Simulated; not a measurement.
# Ba2FeO6, r2SCAN: a self-consistent calculation at fixed positions

Program: an electronic-structure code (development build), plane waves with its own PAW datasets. The cell is a crystal's, with a point defect. It was generated, and needn't be a real material.

## Input

Lengths are in Å, energies in eV and positions fractional. Keys for the starting density, mixing and convergence are left out.

```yaml
crystal:
  lattice:
    - [-0.014677, 4.125811, 4.098739]
    - [4.114425, 0.002665, 4.081397]
    - [4.118097, 4.112141, -0.001007]
  atoms:
    - { symbol: Ba, position: [0.274055, 0.168315, 0.231638] }
    - { symbol: Ba, position: [0.722719, 0.750821, 0.71871] }
    - { symbol: Fe, position: [0.467618, 0.490415, 0.530824] }
    - { symbol: O, position: [0.73, 0.263236, 0.270323] }
    - { symbol: O, position: [0.267502, 0.753394, 0.243392] }
    - { symbol: O, position: [0.336662, 0.675721, 0.778243] }
    - { symbol: O, position: [0.751619, 0.24871, 0.778104] }
    - { symbol: O, position: [0.248158, 0.329802, 0.674279] }
    - { symbol: O, position: [0.772853, 0.765782, 0.222401] }
kpoints:
  mp_grid: { grid: [4, 4, 4], shift: [0.0, 0.0, 0.0] }
magnetization:
  spin_polarized: false
scf:
  occupations: { method: tetrahedron }
  lower_state_search: "off"
hamiltonian:
  pseudopotentials: { kind: paw }
  xc: r2scan
total_charge: -2
basis:
  ecutwfc: 500
```

## Result

- Free energy: -19807.4140 eV per cell, -2200.8238 eV per atom (its zero depends on the PAW datasets)
- Valence electrons: 74
- k-points at the start of the run: 36
- Spin: not polarised

Electrons near each atom are the smooth valence density's integral over a sphere (radii in Å: Ba 1.40, Fe 1.40, O 0.95). The spheres may overlap, only waves up to 11 Å⁻¹ are summed, and the values aren't ionic charges.

| Atom | Electrons |
|---|---|
| Ba 1 | 7.51 |
| Ba 2 | 7.53 |
| Fe 3 | 17.22 |
| O 4 | 5.56 |
| O 5 | 5.62 |
| O 6 | 5.67 |
| O 7 | 5.52 |
| O 8 | 5.79 |
| O 9 | 5.51 |

Long-wave Fourier components of the smooth valence density, as its integral over the cell times exp(-iG·r), in electrons:

| h k l | d, Å | Re | Im |
|---|---|---|---|
| 1 0 0 | 4.764 | -18.4 | -1.84 |
| 0 0 1 | 4.743 | -13.8 | 1.68 |
| 1 1 1 | 4.741 | -12.4 | -1.39 |
| 0 1 0 | 4.737 | -15.2 | 0.19 |
| 0 1 1 | 4.124 | 13.8 | -6.83 |
| 1 0 1 | 4.118 | 11.1 | -1.18 |
| 1 1 0 | 4.090 | 13.5 | 3.43 |
| 1 -1 0 | 2.918 | 9.41 | 5.45 |
| 1 0 -1 | 2.910 | 8.75 | 7.23 |
| 1 1 2 | 2.910 | 7.81 | 9.15 |
| 2 1 1 | 2.908 | 6.70 | 5.34 |
| 1 2 1 | 2.898 | 7.58 | 6.73 |
| 0 1 -1 | 2.896 | 9.14 | 10.5 |
| 1 -1 -1 | 2.490 | -3.78 | -5.28 |

This state isn't known to be the ground state.
